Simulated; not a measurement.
# HgCa3S3, LDA: a self-consistent calculation at fixed positions

Program: an electronic-structure code (development build), plane waves with its own PAW datasets. The cell is a known structure type with other elements put in, at an estimated volume. It was generated, and needn't be a real material.

## Input

Lengths are in Å, energies in eV and positions fractional. Keys for the starting density, mixing and convergence are left out.

```yaml
crystal:
  lattice:
    - [5.577993, 0.0, 0.0]
    - [0.0, 5.577993, 0.0]
    - [0.0, 0.0, 5.577993]
  atoms:
    - { symbol: Hg, position: [0.0, 0.0, 0.0] }
    - { symbol: Ca, position: [0.5, 0.0, 0.0] }
    - { symbol: Ca, position: [0.0, 0.5, 0.0] }
    - { symbol: Ca, position: [0.0, 0.0, 0.5] }
    - { symbol: S, position: [0.0, 0.5, 0.5] }
    - { symbol: S, position: [0.5, 0.0, 0.5] }
    - { symbol: S, position: [0.5, 0.5, 0.0] }
kpoints:
  mp_grid: { grid: [3, 3, 3], shift: [0.5, 0.5, 0.5] }
magnetization:
  spin_polarized: false
scf:
  occupations: { method: cold, width: 0.0159 }
  lower_state_search: "off"
hamiltonian:
  pseudopotentials: { kind: paw }
  xc: lda
basis:
  ecutwfc: 420
```

## Result

- Free energy: -21455.4580 eV per cell, -3065.0654 eV per atom (its zero depends on the PAW datasets)
- Energy extrapolated to zero smearing: -21455.4569 eV per cell
- Valence electrons: 68
- k-points at the start of the run: 4
- Spin: not polarised

Electrons near each atom are the smooth valence density's integral over a sphere (radii in Å: Hg 1.40, Ca 1.40, S 1.32). The spheres may overlap, only waves up to 11 Å⁻¹ are summed, and the values aren't ionic charges.

| Atom | Electrons |
|---|---|
| Hg 1 | 18.75 |
| Ca 2 | 8.59 |
| Ca 3 | 8.59 |
| Ca 4 | 8.59 |
| S 5 | 5.21 |
| S 6 | 5.21 |
| S 7 | 5.21 |

Long-wave Fourier components of the smooth valence density, as its integral over the cell times exp(-iG·r), in electrons:

| h k l | d, Å | Re | Im |
|---|---|---|---|
| 0 0 1 | 5.578 | 20.1 | 0.00 |
| 0 1 0 | 5.578 | 20.1 | 0.00 |
| 1 0 0 | 5.578 | 20.1 | 0.00 |
| 0 1 1 | 3.944 | 4.37 | 0.00 |
| 0 1 -1 | 3.944 | 4.37 | 0.00 |
| 1 0 1 | 3.944 | 4.37 | 0.00 |
| 1 0 -1 | 3.944 | 4.37 | 0.00 |
| 1 1 0 | 3.944 | 4.37 | 0.00 |
| 1 -1 0 | 3.944 | 4.37 | 0.00 |
| 1 1 1 | 3.220 | 4.22 | 0.00 |
| 1 1 -1 | 3.220 | 4.22 | 0.00 |
| 1 -1 1 | 3.220 | 4.22 | 0.00 |
| 1 -1 -1 | 3.220 | 4.22 | 0.00 |
| 0 0 2 | 2.789 | 34.4 | 0.00 |

This state isn't known to be the ground state.
